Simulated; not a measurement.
# Fe4B4Gd2, PBE: a self-consistent calculation at fixed positions

Program: an electronic-structure code (development build), plane waves with its own PAW datasets. The cell is disordered. It was generated, and needn't be a real material.

## Input

Lengths are in Å, energies in eV and positions fractional. Keys for the starting density, mixing and convergence are left out.

```yaml
crystal:
  lattice:
    - [5.866997, 0.538661, -0.225651]
    - [0.521925, 4.490645, 0.210362]
    - [-0.015623, 0.305197, 4.642893]
  atoms:
    - { symbol: Fe, position: [0.384696, 0.680319, 0.634011] }
    - { symbol: Fe, position: [0.089959, 0.962465, 0.849841] }
    - { symbol: Fe, position: [0.27074, 0.275723, 0.078063] }
    - { symbol: Fe, position: [0.740123, 0.84181, 0.778843] }
    - { symbol: B, position: [0.269003, 0.824553, 0.229344] }
    - { symbol: B, position: [0.531621, 0.848748, 0.101518] }
    - { symbol: B, position: [0.756911, 0.138672, 0.473722] }
    - { symbol: B, position: [0.984757, 0.974175, 0.273644] }
    - { symbol: Gd, position: [0.696068, 0.337835, 0.004774] }
    - { symbol: Gd, position: [0.013, 0.470593, 0.490165] }
kpoints:
  mp_grid: { grid: [3, 4, 4], shift: [0.0, 0.0, 0.0] }
magnetization:
  spin_polarized: false
scf:
  occupations: { method: fermi_dirac }
  lower_state_search: "off"
hamiltonian:
  pseudopotentials: { kind: paw }
  xc: pbe
basis:
  ecutwfc: 420
```

## Result

- Free energy: -37190.2331 eV per cell, -3719.0233 eV per atom (its zero depends on the PAW datasets)
- Energy extrapolated to zero smearing: -37189.5561 eV per cell
- Valence electrons: 112
- k-points at the start of the run: 26
- Spin: not polarised

Electrons near each atom are the smooth valence density's integral over a sphere (radii in Å: Fe 1.40, B 1.15, Gd 1.40). The spheres may overlap, only waves up to 11 Å⁻¹ are summed, and the values aren't ionic charges.

| Atom | Electrons |
|---|---|
| Fe 1 | 15.91 |
| Fe 2 | 16.42 |
| Fe 3 | 15.95 |
| Fe 4 | 16.60 |
| B 5 | 3.41 |
| B 6 | 2.97 |
| B 7 | 3.17 |
| B 8 | 3.22 |
| Gd 9 | 16.60 |
| Gd 10 | 16.40 |

Long-wave Fourier components of the smooth valence density, as its integral over the cell times exp(-iG·r), in electrons:

| h k l | d, Å | Re | Im |
|---|---|---|---|
| 1 0 0 | 5.762 | 8.55 | -3.36 |
| 0 0 1 | 4.616 | 13.1 | 21.2 |
| 0 1 0 | 4.398 | -2.29 | 1.49 |
| 1 1 0 | 3.913 | 3.86 | -3.91 |
| 1 0 -1 | 3.712 | 0.27 | 3.33 |
| 1 0 1 | 3.502 | -13.9 | 3.92 |
| 0 1 1 | 3.396 | -9.61 | -8.75 |
| 1 -1 0 | 3.189 | 6.84 | 6.38 |
| 1 1 1 | 3.088 | 8.28 | 12.0 |
| 0 1 -1 | 3.008 | 37.0 | -29.1 |
| 1 1 -1 | 2.891 | 5.02 | -8.08 |
| 2 0 0 | 2.881 | -13.8 | -5.39 |
| 1 -1 -1 | 2.786 | 28.9 | -28.9 |
| 2 1 0 | 2.680 | -13.7 | -1.16 |

This state isn't known to be the ground state.
